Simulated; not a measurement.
# FeKS2O8, a composed functional: a self-consistent calculation at fixed positions

Program: an electronic-structure code (development build), plane waves with its own PAW datasets. The cell is disordered. It was generated, and needn't be a real material.

## Input

Lengths are in Å, energies in eV and positions fractional. Keys for the starting density, mixing and convergence are left out.

```yaml
crystal:
  lattice:
    - [6.291385, -0.126864, -0.587909]
    - [0.19338, 4.863517, 0.879483]
    - [0.342869, -0.238387, 5.376323]
  atoms:
    - { symbol: Fe, position: [0.639553, 0.81712, 0.981781] }
    - { symbol: K, position: [0.267855, 0.668566, 0.556488] }
    - { symbol: S, position: [0.766065, 0.665908, 0.526095] }
    - { symbol: S, position: [0.267116, 0.071987, 0.972181] }
    - { symbol: O, position: [0.034424, 0.180872, 0.460379] }
    - { symbol: O, position: [0.013957, 0.771056, 0.975645] }
    - { symbol: O, position: [0.506084, 0.155533, 0.638283] }
    - { symbol: O, position: [0.212241, 0.474997, 0.081536] }
    - { symbol: O, position: [0.922284, 0.480661, 0.224738] }
    - { symbol: O, position: [0.693653, 0.217985, 0.284662] }
    - { symbol: O, position: [0.841279, 0.247474, 0.721662] }
    - { symbol: O, position: [0.545306, 0.346541, 0.967147] }
kpoints:
  mp_grid: { grid: [3, 4, 4], shift: [0.0, 0.5, 0.0] }
magnetization:
  spin_polarized: false
scf:
  occupations: { method: fermi_dirac }
  lower_state_search: "off"
hamiltonian:
  pseudopotentials: { kind: paw }
  xc: { exchange: { slater: 0.11, rpw86: 0.89 }, correlation: lyp }
basis:
  ecutwfc: 420
```

## Result

- Free energy: -12400.5712 eV per cell, -1033.3809 eV per atom (its zero depends on the PAW datasets)
- Energy extrapolated to zero smearing: -12400.3596 eV per cell
- Valence electrons: 85
- k-points at the start of the run: 24
- Spin: not polarised

Electrons near each atom are the smooth valence density's integral over a sphere (radii in Å: Fe 1.40, K 1.40, S 1.32, O 0.95). The spheres may overlap, only waves up to 11 Å⁻¹ are summed, and the values aren't ionic charges.

| Atom | Electrons |
|---|---|
| Fe 1 | 14.83 |
| K 2 | 7.86 |
| S 3 | 4.83 |
| S 4 | 4.84 |
| O 5 | 5.21 |
| O 6 | 5.31 |
| O 7 | 5.25 |
| O 8 | 5.27 |
| O 9 | 5.23 |
| O 10 | 5.19 |
| O 11 | 5.20 |
| O 12 | 5.27 |

Long-wave Fourier components of the smooth valence density, as its integral over the cell times exp(-iG·r), in electrons:

| h k l | d, Å | Re | Im |
|---|---|---|---|
| 1 0 0 | 6.317 | -2.77 | 10.8 |
| 0 0 1 | 5.340 | 12.4 | 2.49 |
| 0 1 0 | 4.900 | -2.53 | 0.11 |
| 1 0 -1 | 4.138 | -8.71 | 11.9 |
| 1 0 1 | 4.021 | -7.11 | -1.95 |
| 1 1 0 | 3.884 | -5.81 | 3.71 |
| 0 1 1 | 3.884 | -0.54 | 18.2 |
| 1 -1 0 | 3.860 | -7.26 | 5.25 |
| 0 1 -1 | 3.387 | 3.01 | 4.24 |
| 1 -1 -1 | 3.333 | 7.98 | -1.83 |
| 1 1 1 | 3.285 | -14.3 | 8.57 |
| 2 0 0 | 3.159 | -2.38 | -11.7 |
| 1 1 -1 | 3.014 | -12.0 | 2.64 |
| 1 -1 1 | 2.957 | 9.70 | 2.56 |

This state isn't known to be the ground state.
